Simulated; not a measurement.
# F6Br2, Hartree-Fock: a self-consistent calculation at fixed positions

Program: an electronic-structure code (development build), plane waves with its own PAW datasets. The cell is strained, with displaced atoms. It was generated, and needn't be a real material.

## Input

Lengths are in Å, energies in eV and positions fractional. Keys for the starting density, mixing and convergence are left out.

```yaml
crystal:
  lattice:
    - [2.596243, 3.561941, 0.005624]
    - [2.60771, -3.570284, 0.000532]
    - [-0.007671, -0.004617, -6.488795]
  atoms:
    - { symbol: F, position: [0.118996, 0.883889, 0.025289] }
    - { symbol: F, position: [0.886135, 0.11696, 0.53488] }
    - { symbol: F, position: [0.564784, 0.435626, 0.790177] }
    - { symbol: F, position: [0.43932, 0.566876, 0.288862] }
    - { symbol: F, position: [0.25091, 0.757919, 0.699083] }
    - { symbol: F, position: [0.748138, 0.23188, 0.196697] }
    - { symbol: Br, position: [0.347312, 0.670182, 0.931364] }
    - { symbol: Br, position: [0.659228, 0.355834, 0.422672] }
kpoints:
  mp_grid: { grid: [3, 3, 2], shift: [0, 0, 0] }
magnetization:
  spin_polarized: false
scf:
  occupations: { method: fermi_dirac, width: 0.0194 }
hamiltonian:
  pseudopotentials: { kind: paw }
  xc: hf
basis:
  ecutwfc: 420
```

## Result

The hybrid ran on the mesh above. Its free energy and density were then corrected to a 4×4×3 mesh, by adding the change that a PBE run showed between the two meshes.

- Free energy: -10271.3290 eV per cell, -1283.9161 eV per atom (its zero depends on the PAW datasets)
- Valence electrons: 56
- k-points at the start of the run: 10
- Spin: not polarised

Electrons near each atom are the smooth valence density's integral over a sphere (radii in Å: F 0.96, Br 1.40). The spheres may overlap, only waves up to 11 Å⁻¹ are summed, and the values aren't ionic charges.

| Atom | Electrons |
|---|---|
| F 1 | 6.90 |
| F 2 | 6.83 |
| F 3 | 6.86 |
| F 4 | 6.89 |
| F 5 | 6.88 |
| F 6 | 6.87 |
| Br 7 | 7.64 |
| Br 8 | 7.40 |

Long-wave Fourier components of the smooth valence density, as its integral over the cell times exp(-iG·r), in electrons:

| h k l | d, Å | Re | Im |
|---|---|---|---|
| 0 0 1 | 6.489 | 0.32 | 0.23 |
| 0 1 0 | 4.210 | -5.39 | 0.37 |
| 1 0 0 | 4.197 | -6.63 | 0.13 |
| 1 -1 0 | 3.566 | -4.56 | 0.17 |
| 0 1 -1 | 3.534 | 7.56 | 7.43 |
| 0 1 1 | 3.530 | -6.71 | 7.69 |
| 1 0 -1 | 3.529 | -7.70 | -7.94 |
| 1 0 1 | 3.520 | 7.06 | -7.15 |
| 0 0 2 | 3.244 | -4.66 | -1.09 |
| 1 -1 -1 | 3.127 | -4.87 | -7.94 |
| 1 -1 1 | 3.123 | 3.91 | -8.12 |
| 1 1 0 | 2.602 | 33.0 | -0.34 |
| 0 1 -2 | 2.571 | 13.6 | 9.35 |
| 1 0 -2 | 2.570 | 13.6 | 8.28 |

This state isn't known to be the ground state.
